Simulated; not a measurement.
# HoNi5, a composed functional: a self-consistent calculation at fixed positions

Program: an electronic-structure code (development build), plane waves with its own PAW datasets. The cell is a known structure type with other elements put in, then strained and with its atoms displaced. It was generated, and needn't be a real material.

## Input

Lengths are in Å, energies in eV and positions fractional. Keys for the starting density, mixing and convergence are left out.

```yaml
crystal:
  lattice:
    - [2.45073, 4.223728, -0.00167]
    - [-2.430486, 4.21204, 0.034339]
    - [-0.028942, 0.01516, 3.905099]
  atoms:
    - { symbol: Ho, position: [0.986311, 0.007395, 0.997402] }
    - { symbol: Ni, position: [0.327276, 0.33861, 0.999874] }
    - { symbol: Ni, position: [0.687697, 0.650162, 0.995874] }
    - { symbol: Ni, position: [0.515168, 0.500592, 0.47446] }
    - { symbol: Ni, position: [0.509928, 0.025485, 0.519682] }
    - { symbol: Ni, position: [0.001957, 0.492034, 0.512803] }
kpoints:
  mp_grid: { grid: [4, 4, 5], shift: [0.0, 0.0, 0.0] }
magnetization:
  spin_polarized: false
scf:
  occupations: { method: fermi_dirac }
  lower_state_search: "off"
hamiltonian:
  pseudopotentials: { kind: paw }
  xc: { exchange: rpw86, correlation: lyp }
basis:
  ecutwfc: 420
```

## Result

- Free energy: -40712.6184 eV per cell, -6785.4364 eV per atom (its zero depends on the PAW datasets)
- Energy extrapolated to zero smearing: -40712.2064 eV per cell
- Valence electrons: 111
- k-points at the start of the run: 42
- Spin: not polarised

Electrons near each atom are the smooth valence density's integral over a sphere (radii in Å: Ho 1.40, Ni 1.38). The spheres may overlap, only waves up to 11 Å⁻¹ are summed, and the values aren't ionic charges.

| Atom | Electrons |
|---|---|
| Ho 1 | 19.05 |
| Ni 2 | 17.98 |
| Ni 3 | 17.96 |
| Ni 4 | 17.98 |
| Ni 5 | 17.94 |
| Ni 6 | 18.02 |

Long-wave Fourier components of the smooth valence density, as its integral over the cell times exp(-iG·r), in electrons:

| h k l | d, Å | Re | Im |
|---|---|---|---|
| 1 0 0 | 4.234 | -12.2 | 4.30 |
| 1 1 0 | 4.218 | -14.8 | 2.15 |
| 0 1 0 | 4.216 | -16.6 | -4.57 |
| 0 0 1 | 3.905 | 1.07 | 1.33 |
| 0 1 1 | 2.889 | 11.8 | 4.30 |
| 1 0 -1 | 2.883 | 15.1 | -1.89 |
| 1 1 1 | 2.877 | 12.3 | -5.22 |
| 1 0 1 | 2.858 | 14.6 | 1.37 |
| 1 1 -1 | 2.854 | 12.7 | 4.33 |
| 0 1 -1 | 2.841 | 11.5 | -1.10 |
| 2 1 0 | 2.442 | 23.1 | -1.35 |
| 1 -1 0 | 2.440 | 23.1 | -2.01 |
| 1 2 0 | 2.431 | 24.3 | 7.33 |
| 2 0 0 | 2.117 | 28.4 | -0.67 |

A later search on this cell and these settings reached a state 3.7 meV per atom lower, so the state above isn't the ground state.
